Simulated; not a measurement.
# ZrS4Ag2Cs2, a composed functional: a self-consistent calculation at fixed positions

Program: an electronic-structure code (development build), plane waves with its own PAW datasets. The cell is a known structure type with other elements put in, then strained and with its atoms displaced. It was generated, and needn't be a real material.

## Input

Lengths are in Å, energies in eV and positions fractional. Keys for the starting density, mixing and convergence are left out.

```yaml
crystal:
  lattice:
    - [6.034844, 0.015329, -0.046854]
    - [2.999563, -7.069131, 0.031354]
    - [0.046926, 0.047093, -6.106179]
  atoms:
    - { symbol: Zr, position: [0.005416, 0.99587, 0.000151] }
    - { symbol: S, position: [0.133097, 0.218121, 0.243137] }
    - { symbol: S, position: [0.859631, 0.789467, 0.24261] }
    - { symbol: S, position: [0.348248, 0.786156, 0.770788] }
    - { symbol: S, position: [0.646767, 0.21209, 0.763907] }
    - { symbol: Ag, position: [0.002107, 0.994474, 0.498838] }
    - { symbol: Ag, position: [0.499497, 0.001966, 0.995048] }
    - { symbol: Cs, position: [0.497208, 0.49865, 0.260838] }
    - { symbol: Cs, position: [0.006072, 0.498069, 0.74584] }
kpoints:
  mp_grid: { grid: [3, 3, 3], shift: [0.0, 0.5, 0.5] }
magnetization:
  spin_polarized: false
scf:
  occupations: { method: fermi_dirac }
  lower_state_search: "off"
hamiltonian:
  pseudopotentials: { kind: paw }
  xc: { exchange: slater, correlation: vwn5 }
basis:
  ecutwfc: 420
```

## Result

- Free energy: -33493.9053 eV per cell, -3721.5450 eV per atom (its zero depends on the PAW datasets)
- Energy extrapolated to zero smearing: -33493.9053 eV per cell
- Valence electrons: 92
- k-points at the start of the run: 14
- Spin: not polarised

Electrons near each atom are the smooth valence density's integral over a sphere (radii in Å: Zr 1.40, S 1.32, Ag 1.40, Cs 1.40). The spheres may overlap, only waves up to 11 Å⁻¹ are summed, and the values aren't ionic charges.

| Atom | Electrons |
|---|---|
| Zr 1 | 10.01 |
| S 2 | 5.23 |
| S 3 | 5.24 |
| S 4 | 5.28 |
| S 5 | 5.23 |
| Ag 6 | 18.03 |
| Ag 7 | 18.08 |
| Cs 8 | 6.67 |
| Cs 9 | 6.67 |

Long-wave Fourier components of the smooth valence density, as its integral over the cell times exp(-iG·r), in electrons:

| h k l | d, Å | Re | Im |
|---|---|---|---|
| 0 1 0 | 7.076 | 35.8 | 0.45 |
| 0 0 1 | 6.105 | 10.6 | 0.34 |
| 1 0 0 | 5.561 | 9.90 | -0.88 |
| 1 1 0 | 5.541 | 9.81 | 0.91 |
| 0 1 -1 | 4.658 | 9.23 | -0.74 |
| 0 1 1 | 4.588 | 9.13 | 0.10 |
| 1 0 1 | 4.153 | -22.1 | -1.02 |
| 1 1 1 | 4.120 | -22.2 | -0.78 |
| 1 1 -1 | 4.087 | -21.9 | 0.04 |
| 1 0 -1 | 4.070 | -22.5 | 0.57 |
| 1 -1 0 | 3.725 | 6.80 | -0.89 |
| 1 2 0 | 3.708 | 6.88 | 1.38 |
| 0 2 0 | 3.538 | 30.8 | 1.38 |
| 1 -1 1 | 3.211 | -20.4 | -17.8 |

This state isn't known to be the ground state.
